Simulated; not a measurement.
# RbZn4As3, PBEsol: a self-consistent calculation at fixed positions

Program: an electronic-structure code (development build), plane waves with its own PAW datasets. The cell matches entry 4326074 of the Crystallography Open Database, at 0.990 times its volume per atom.

## Input

Lengths are in Å, energies in eV and positions fractional. Keys for the starting density, mixing and convergence are left out.

```yaml
crystal:
  lattice:
    - [4.157666, 0.0, 0.0]
    - [0.0, 4.157666, 0.0]
    - [0.0, 0.0, 10.320906]
  atoms:
    - { symbol: Rb, position: [0.0, 0.0, 0.5], spin: 0.125 }
    - { symbol: Zn, position: [0.0, 0.5, 0.15912], spin: 0.125 }
    - { symbol: Zn, position: [0.5, 0.0, 0.15912], spin: 0.125 }
    - { symbol: Zn, position: [0.0, 0.5, 0.84088], spin: 0.125 }
    - { symbol: Zn, position: [0.5, 0.0, 0.84088], spin: 0.125 }
    - { symbol: As, position: [0.5, 0.5, 0.29233], spin: 0.125 }
    - { symbol: As, position: [0.5, 0.5, 0.70767], spin: 0.125 }
    - { symbol: As, position: [0.0, 0.0, 0.0], spin: 0.125 }
kpoints:
  mp_grid: { grid: [4, 4, 2], shift: [0.5, 0.5, 0.0] }
magnetization:
  spin_polarized: true
scf:
  occupations: { method: fermi_dirac, width: 0.0845 }
hamiltonian:
  pseudopotentials: { kind: paw }
  xc: pbesol
basis:
  ecutwfc: 420
total_charge: 1.0
```

## Result

- Free energy: -30789.6955 eV per cell, -3848.7119 eV per atom (its zero depends on the PAW datasets)
- Energy extrapolated to zero smearing: -30789.6597 eV per cell
- Valence electrons: 101
- k-points at the start of the run: 6
- Spin: collinear, with every site's spin moment under 0.01 μB

Electrons near each atom are the smooth valence density's integral over a sphere (radii in Å: Rb 1.40, Zn 1.40, As 1.40). The spheres may overlap, only waves up to 11 Å⁻¹ are summed, and the values aren't ionic charges.

| Atom | Electrons |
|---|---|
| Rb 1 | 7.42 |
| Zn 2 | 11.24 |
| Zn 3 | 11.24 |
| Zn 4 | 11.24 |
| Zn 5 | 11.24 |
| As 6 | 14.07 |
| As 7 | 14.07 |
| As 8 | 14.17 |

Long-wave Fourier components of the smooth valence density, as its integral over the cell times exp(-iG·r), in electrons:

| h k l | d, Å | Re | Im |
|---|---|---|---|
| 0 0 1 | 10.321 | 23.5 | 0.00 |
| 0 0 2 | 5.160 | -20.1 | 0.00 |
| 0 1 0 | 4.158 | -6.32 | 0.00 |
| 1 0 0 | 4.158 | -6.32 | 0.00 |
| 0 1 1 | 3.857 | 12.2 | 0.00 |
| 0 1 -1 | 3.857 | 12.2 | 0.00 |
| 1 0 1 | 3.857 | 12.2 | 0.00 |
| 1 0 -1 | 3.857 | 12.2 | 0.00 |
| 0 0 3 | 3.440 | -14.0 | 0.00 |
| 0 1 2 | 3.238 | 33.3 | 0.00 |
| 0 1 -2 | 3.238 | 33.3 | 0.00 |
| 1 0 2 | 3.238 | 33.3 | 0.00 |
| 1 0 -2 | 3.238 | 33.3 | 0.00 |
| 1 1 0 | 2.940 | 0.61 | 0.00 |

This state isn't known to be the ground state.
